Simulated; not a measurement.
# Te7MgRb2Gd2, PBE: a self-consistent calculation at fixed positions

Program: an electronic-structure code (development build), plane waves with its own PAW datasets. The cell is a crystal's, with a point defect. It was generated, and needn't be a real material.

## Input

Lengths are in Å, energies in eV and positions fractional. Keys for the starting density, mixing and convergence are left out.

```yaml
crystal:
  lattice:
    - [6.651072, 0.007114, -0.091664]
    - [0.007114, 6.706411, -0.033165]
    - [-0.120285, -0.043521, 8.883322]
  atoms:
    - { symbol: Te, position: [0.601214, 0.108427, 0.27745] }
    - { symbol: Mg, position: [0.445842, 0.596902, 0.286085] }
    - { symbol: Te, position: [0.911245, 0.400028, 0.279781] }
    - { symbol: Te, position: [0.13876, 0.856674, 0.288374] }
    - { symbol: Te, position: [0.610133, 0.412582, 0.731559] }
    - { symbol: Te, position: [0.352346, 0.910247, 0.686876] }
    - { symbol: Te, position: [0.872466, 0.057799, 0.677698] }
    - { symbol: Te, position: [0.104649, 0.612619, 0.705501] }
    - { symbol: Rb, position: [0.230423, 0.240025, 0.974828] }
    - { symbol: Rb, position: [0.748507, 0.720339, 0.013473] }
    - { symbol: Gd, position: [0.260055, 0.288674, 0.467843] }
    - { symbol: Gd, position: [0.752476, 0.755276, 0.47966] }
kpoints:
  mp_grid: { grid: [3, 3, 2], shift: [0.5, 0.0, 0.0] }
magnetization:
  spin_polarized: false
scf:
  occupations: { method: fermi_dirac }
  lower_state_search: "off"
hamiltonian:
  pseudopotentials: { kind: paw }
  xc: pbe
basis:
  ecutwfc: 420
```

## Result

- Free energy: -75975.9061 eV per cell, -6331.3255 eV per atom (its zero depends on the PAW datasets)
- Energy extrapolated to zero smearing: -75975.0233 eV per cell
- Valence electrons: 176
- k-points at the start of the run: 10
- Spin: not polarised

Electrons near each atom are the smooth valence density's integral over a sphere (radii in Å: Te 1.40, Mg 1.40, Rb 1.40, Gd 1.40). The spheres may overlap, only waves up to 11 Å⁻¹ are summed, and the values aren't ionic charges.

| Atom | Electrons |
|---|---|
| Te 1 | 14.13 |
| Mg 2 | 9.00 |
| Te 3 | 14.18 |
| Te 4 | 14.15 |
| Te 5 | 14.08 |
| Te 6 | 14.17 |
| Te 7 | 14.13 |
| Te 8 | 14.20 |
| Rb 9 | 7.48 |
| Rb 10 | 7.49 |
| Gd 11 | 15.87 |
| Gd 12 | 15.94 |

Long-wave Fourier components of the smooth valence density, as its integral over the cell times exp(-iG·r), in electrons:

| h k l | d, Å | Re | Im |
|---|---|---|---|
| 0 0 1 | 8.880 | -46.1 | -1.58 |
| 0 1 0 | 6.706 | -0.82 | 3.74 |
| 1 0 0 | 6.649 | 2.98 | 1.40 |
| 1 0 -1 | 5.394 | -4.78 | 1.27 |
| 0 1 -1 | 5.377 | 0.42 | -4.26 |
| 0 1 1 | 5.327 | -7.59 | -3.02 |
| 1 0 1 | 5.254 | 1.40 | 1.67 |
| 1 1 0 | 4.726 | -6.64 | 4.53 |
| 1 -1 0 | 4.717 | 2.01 | -8.87 |
| 0 0 2 | 4.440 | -42.3 | 0.02 |
| 1 1 -1 | 4.218 | 9.19 | -17.1 |
| 1 -1 -1 | 4.188 | -7.16 | -7.47 |
| 1 -1 1 | 4.145 | -4.26 | -0.03 |
| 1 1 1 | 4.127 | 2.42 | 3.22 |

This state isn't known to be the ground state.
